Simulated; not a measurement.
# SrGa4, r2SCAN: a self-consistent calculation at fixed positions

Program: an electronic-structure code (development build), plane waves with its own PAW datasets. The cell is strained, with displaced atoms. It was generated, and needn't be a real material.

## Input

Lengths are in Å, energies in eV and positions fractional. Keys for the starting density, mixing and convergence are left out.

```yaml
crystal:
  lattice:
    - [-0.012438, 4.351094, -0.088593]
    - [4.296618, -0.012438, 0.018842]
    - [2.11928, 2.276577, -5.445005]
  atoms:
    - { symbol: Sr, position: [0.997576, 0.042882, 0.988533] }
    - { symbol: Ga, position: [0.373365, 0.385, 0.241274] }
    - { symbol: Ga, position: [0.625506, 0.608478, 0.751166] }
    - { symbol: Ga, position: [0.755969, 0.236918, 0.488982] }
    - { symbol: Ga, position: [0.231522, 0.705029, 0.528381] }
kpoints:
  mp_grid: { grid: [5, 5, 4], shift: [0.5, 0.0, 0.0] }
magnetization:
  spin_polarized: false
scf:
  occupations: { method: fermi_dirac }
  lower_state_search: "off"
hamiltonian:
  pseudopotentials: { kind: paw }
  xc: r2scan
basis:
  ecutwfc: 500
```

## Result

- Free energy: -18718.2300 eV per cell, -3743.6460 eV per atom (its zero depends on the PAW datasets)
- Energy extrapolated to zero smearing: -18718.2116 eV per cell
- Valence electrons: 62
- k-points at the start of the run: 51
- Spin: not polarised

Electrons near each atom are the smooth valence density's integral over a sphere (radii in Å: Sr 1.40, Ga 1.40). The spheres may overlap, only waves up to 11 Å⁻¹ are summed, and the values aren't ionic charges.

| Atom | Electrons |
|---|---|
| Sr 1 | 8.05 |
| Ga 2 | 12.19 |
| Ga 3 | 12.28 |
| Ga 4 | 12.16 |
| Ga 5 | 12.17 |

Long-wave Fourier components of the smooth valence density, as the integral over the cell of the density times exp(-iG·r), in electrons:

| h k l | d, Å | Re | Im |
|---|---|---|---|
| 0 0 1 | 5.407 | -14.4 | 1.79 |
| 1 0 1 | 4.092 | -8.26 | 0.12 |
| 0 1 0 | 4.004 | -12.1 | -2.37 |
| 0 1 1 | 3.981 | -8.47 | -1.90 |
| 1 0 0 | 3.979 | -6.97 | 0.10 |
| 1 -1 0 | 3.065 | 4.55 | 3.65 |
| 1 1 1 | 3.048 | 4.75 | -3.04 |
| 1 0 2 | 2.831 | 12.8 | 1.48 |
| 0 1 -1 | 2.773 | 18.5 | -0.51 |
| 0 1 2 | 2.750 | 19.1 | 0.51 |
| 1 0 -1 | 2.722 | 12.5 | -0.78 |
| 1 -1 1 | 2.706 | 22.5 | -1.93 |
| 0 0 2 | 2.703 | 3.27 | -2.03 |
| 1 1 2 | 2.681 | 20.6 | 1.48 |

This state isn't known to be the ground state.
